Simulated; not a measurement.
# S2CuSc, a composed functional: a self-consistent calculation at fixed positions

Program: an electronic-structure code (development build), plane waves with its own PAW datasets. The cell matches entry 1527295 of the Crystallography Open Database, at 1.029 times its volume per atom.

## Input

Lengths are in Å, energies in eV and positions fractional. Keys for the starting density, mixing and convergence are left out.

```yaml
crystal:
  lattice:
    - [1.884662, 3.264328, 0.0]
    - [-1.884662, 3.264328, 0.0]
    - [0.0, 0.0, 6.156842]
  atoms:
    - { symbol: S, position: [0.3333, 0.3334, 0.776] }
    - { symbol: S, position: [0.6667, 0.6666, 0.2542] }
    - { symbol: Cu, position: [0.3333, 0.3334, 0.4126] }
    - { symbol: Sc, position: [0.0, 0.0, 0.0] }
kpoints:
  mp_grid: { grid: [3, 3, 2], shift: [0, 0, 0] }
magnetization:
  spin_polarized: false
scf:
  occupations: { method: fermi_dirac }
hamiltonian:
  pseudopotentials: { kind: paw }
  xc: { exchange: pbe, correlation: pbe, exx: { coeff: 0.129 } }
basis:
  ecutwfc: 420
```

## Result

The hybrid ran on the mesh above. Its free energy and density were then corrected to a 6×6×3 mesh, by adding the change that a PBE run showed between the two meshes.

- Free energy: -10570.9993 eV per cell, -2642.7498 eV per atom (its zero depends on the PAW datasets)
- Valence electrons: 42
- k-points at the start of the run: 8
- Spin: not polarised

Electrons near each atom are the smooth valence density's integral over a sphere (radii in Å: S 1.32, Cu 1.40, Sc 1.40). The spheres may overlap, only waves up to 11 Å⁻¹ are summed, and the values aren't ionic charges.

| Atom | Electrons |
|---|---|
| S 1 | 5.47 |
| S 2 | 5.49 |
| Cu 3 | 18.68 |
| Sc 4 | 9.45 |

Long-wave Fourier components of the smooth valence density, as its integral over the cell times exp(-iG·r), in electrons:

| h k l | d, Å | Re | Im |
|---|---|---|---|
| 0 0 1 | 6.157 | -5.15 | -9.20 |
| 0 1 0 | 3.264 | -3.95 | -13.1 |
| 1 0 0 | 3.264 | -3.94 | -13.1 |
| 1 1 0 | 3.264 | -3.94 | 13.1 |
| 0 0 2 | 3.078 | 7.73 | 14.2 |
| 0 1 1 | 2.884 | 9.70 | 13.9 |
| 0 1 -1 | 2.884 | 14.2 | 6.40 |
| 1 0 1 | 2.884 | 9.69 | 13.9 |
| 1 0 -1 | 2.884 | 14.2 | 6.41 |
| 1 1 1 | 2.884 | 14.2 | -6.41 |
| 1 1 -1 | 2.884 | 9.69 | -13.9 |
| 0 1 2 | 2.240 | 13.1 | -10.7 |
| 0 1 -2 | 2.240 | -6.88 | 0.82 |
| 1 0 2 | 2.240 | 13.1 | -10.7 |

This state isn't known to be the ground state.
